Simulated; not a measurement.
# I2Li2C4H8, PBE: a self-consistent calculation at fixed positions

Program: an electronic-structure code (development build), plane waves with its own PAW datasets. The cell is a known structure type with other elements put in, then strained and with its atoms displaced. It was generated, and needn't be a real material.

## Input

Lengths are in Å, energies in eV and positions fractional. Keys for the starting density, mixing and convergence are left out.

```yaml
crystal:
  lattice:
    - [5.40323, 0.003286, 0.007046]
    - [2.701077, 6.119508, -0.031828]
    - [0.913229, 2.818033, 6.227411]
  atoms:
    - { symbol: I, position: [0.263058, 0.118551, 0.232427] }
    - { symbol: I, position: [0.756744, 0.876422, 0.76673] }
    - { symbol: Li, position: [0.298768, 0.380535, 0.480494] }
    - { symbol: Li, position: [0.693803, 0.61981, 0.515249] }
    - { symbol: C, position: [0.990598, 0.718642, 0.294733] }
    - { symbol: C, position: [0.018149, 0.277226, 0.70867] }
    - { symbol: C, position: [0.61083, 0.48803, 0.289651] }
    - { symbol: C, position: [0.392781, 0.523681, 0.708243] }
    - { symbol: H, position: [0.978559, 0.857967, 0.31468] }
    - { symbol: H, position: [0.023461, 0.134088, 0.690501] }
    - { symbol: H, position: [0.801313, 0.377443, 0.301298] }
    - { symbol: H, position: [0.192375, 0.635109, 0.68728] }
    - { symbol: H, position: [0.575688, 0.627852, 0.137827] }
    - { symbol: H, position: [0.415094, 0.381916, 0.857863] }
    - { symbol: H, position: [0.965856, 0.77441, 0.122339] }
    - { symbol: H, position: [0.028733, 0.223751, 0.874781] }
kpoints:
  mp_grid: { grid: [4, 3, 3], shift: [0.5, 0.0, 0.0] }
magnetization:
  spin_polarized: false
scf:
  occupations: { method: fermi_dirac }
  lower_state_search: "off"
hamiltonian:
  pseudopotentials: { kind: paw }
  xc: pbe
basis:
  ecutwfc: 420
```

## Result

- Free energy: -16553.8919 eV per cell, -1034.6182 eV per atom (its zero depends on the PAW datasets)
- Energy extrapolated to zero smearing: -16553.8002 eV per cell
- Valence electrons: 64
- k-points at the start of the run: 18
- Spin: not polarised

Electrons near each atom are the smooth valence density's integral over a sphere (radii in Å: I 1.40, Li 1.40, C 1.06, H 0.66). The spheres may overlap, only waves up to 11 Å⁻¹ are summed, and the values aren't ionic charges.

| Atom | Electrons |
|---|---|
| I 1 | 15.03 |
| I 2 | 15.03 |
| Li 3 | 3.04 |
| Li 4 | 3.07 |
| C 5 | 3.98 |
| C 6 | 3.98 |
| C 7 | 3.99 |
| C 8 | 3.95 |
| H 9 | 1.04 |
| H 10 | 0.99 |
| H 11 | 1.01 |
| H 12 | 0.96 |
| H 13 | 0.93 |
| H 14 | 0.93 |
| H 15 | 0.87 |
| H 16 | 0.93 |

Long-wave Fourier components of the smooth valence density, as its integral over the cell times exp(-iG·r), in electrons:

| h k l | d, Å | Re | Im |
|---|---|---|---|
| 0 0 1 | 6.242 | -4.56 | -0.05 |
| 0 1 0 | 5.588 | 8.00 | 0.68 |
| 0 1 1 | 5.396 | -4.71 | -0.28 |
| 1 0 0 | 4.937 | 1.74 | -0.13 |
| 1 1 0 | 4.715 | -15.2 | 0.58 |
| 1 1 1 | 4.462 | -17.0 | 1.02 |
| 1 0 -1 | 3.960 | 19.0 | -1.48 |
| 1 0 1 | 3.790 | -17.8 | 1.58 |
| 0 1 -1 | 3.513 | 15.7 | -0.12 |
| 0 1 2 | 3.371 | -15.7 | -0.49 |
| 1 1 -1 | 3.314 | 11.9 | -0.83 |
| 1 2 1 | 3.247 | -1.72 | -0.33 |
| 1 -1 -1 | 3.154 | 23.9 | -1.50 |
| 1 -1 0 | 3.145 | 21.9 | -0.92 |

This state isn't known to be the ground state.
